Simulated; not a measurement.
# Co2F4, RPBE +U: a self-consistent calculation at fixed positions

Program: an electronic-structure code (development build), plane waves with its own PAW datasets. The cell is strained, with displaced atoms. It was generated, and needn't be a real material.

## Input

Lengths are in Å, energies in eV and positions fractional. Keys for the starting density, mixing and convergence are left out.

```yaml
crystal:
  lattice:
    - [4.591446, -0.005775, -0.004341]
    - [-0.005775, 4.585454, -0.001102]
    - [-0.002941, -0.000747, 3.105075]
  atoms:
    - { symbol: Co, position: [0.97009, 0.990295, 0.931211] }
    - { symbol: Co, position: [0.463319, 0.474469, 0.510622] }
    - { symbol: F, position: [0.28258, 0.286668, 0.009843] }
    - { symbol: F, position: [0.174551, 0.860464, 0.495189] }
    - { symbol: F, position: [0.74111, 0.722601, 0.026798] }
    - { symbol: F, position: [0.835192, 0.192674, 0.482037] }
kpoints:
  mp_grid: { grid: [4, 4, 6], shift: [0.5, 0.5, 0.0] }
magnetization:
  spin_polarized: false
scf:
  occupations: { method: fermi_dirac }
  lower_state_search: "off"
hamiltonian:
  pseudopotentials: { kind: paw }
  xc: rpbe
  hubbard:
    projectors: all-electron-ortho-atomic
    sites: [{ species: Co, l: d, u_eff: 5.04 }]
basis:
  ecutwfc: 420
```

## Result

- Free energy: -13494.3848 eV per cell, -2249.0641 eV per atom (its zero depends on the PAW datasets)
- Energy extrapolated to zero smearing: -13494.3331 eV per cell
- Valence electrons: 62
- k-points at the start of the run: 48
- Spin: not polarised

Electrons near each atom are the smooth valence density's integral over a sphere (radii in Å: Co 1.39, F 0.96). The spheres may overlap, only waves up to 11 Å⁻¹ are summed, and the values aren't ionic charges.

| Atom | Electrons |
|---|---|
| Co 1 | 18.46 |
| Co 2 | 16.38 |
| F 3 | 6.76 |
| F 4 | 6.80 |
| F 5 | 6.85 |
| F 6 | 6.79 |

Eigenvalues of the Hubbard occupation matrices (for one spin):

- Co 1 3d: 0.23 0.42 0.99 1.00 1.00
- Co 2 3d: 0.07 0.77 0.99 0.99 1.00

Long-wave Fourier components of the smooth valence density, as the integral over the cell of the density times exp(-iG·r), in electrons:

| h k l | d, Å | Re | Im |
|---|---|---|---|
| 1 0 0 | 4.591 | 4.51 | -0.70 |
| 0 1 0 | 4.585 | 3.81 | -2.43 |
| 1 -1 0 | 3.249 | 31.2 | 1.22 |
| 1 1 0 | 3.240 | 24.9 | 7.07 |
| 0 0 1 | 3.105 | -1.37 | 4.12 |
| 1 0 -1 | 2.574 | 15.4 | 1.12 |
| 0 1 -1 | 2.572 | 15.1 | -0.63 |
| 0 1 1 | 2.571 | 14.8 | 7.23 |
| 1 0 1 | 2.570 | 15.5 | 8.50 |
| 2 0 0 | 2.296 | 6.00 | 10.3 |
| 0 2 0 | 2.293 | 8.18 | 6.69 |
| 1 -1 -1 | 2.246 | 12.7 | -3.71 |
| 1 1 -1 | 2.244 | -16.2 | -4.45 |
| 1 -1 1 | 2.244 | 11.8 | 5.14 |

This state isn't known to be the ground state. Spin polarisation was switched off, and a magnetic state may lie much lower.
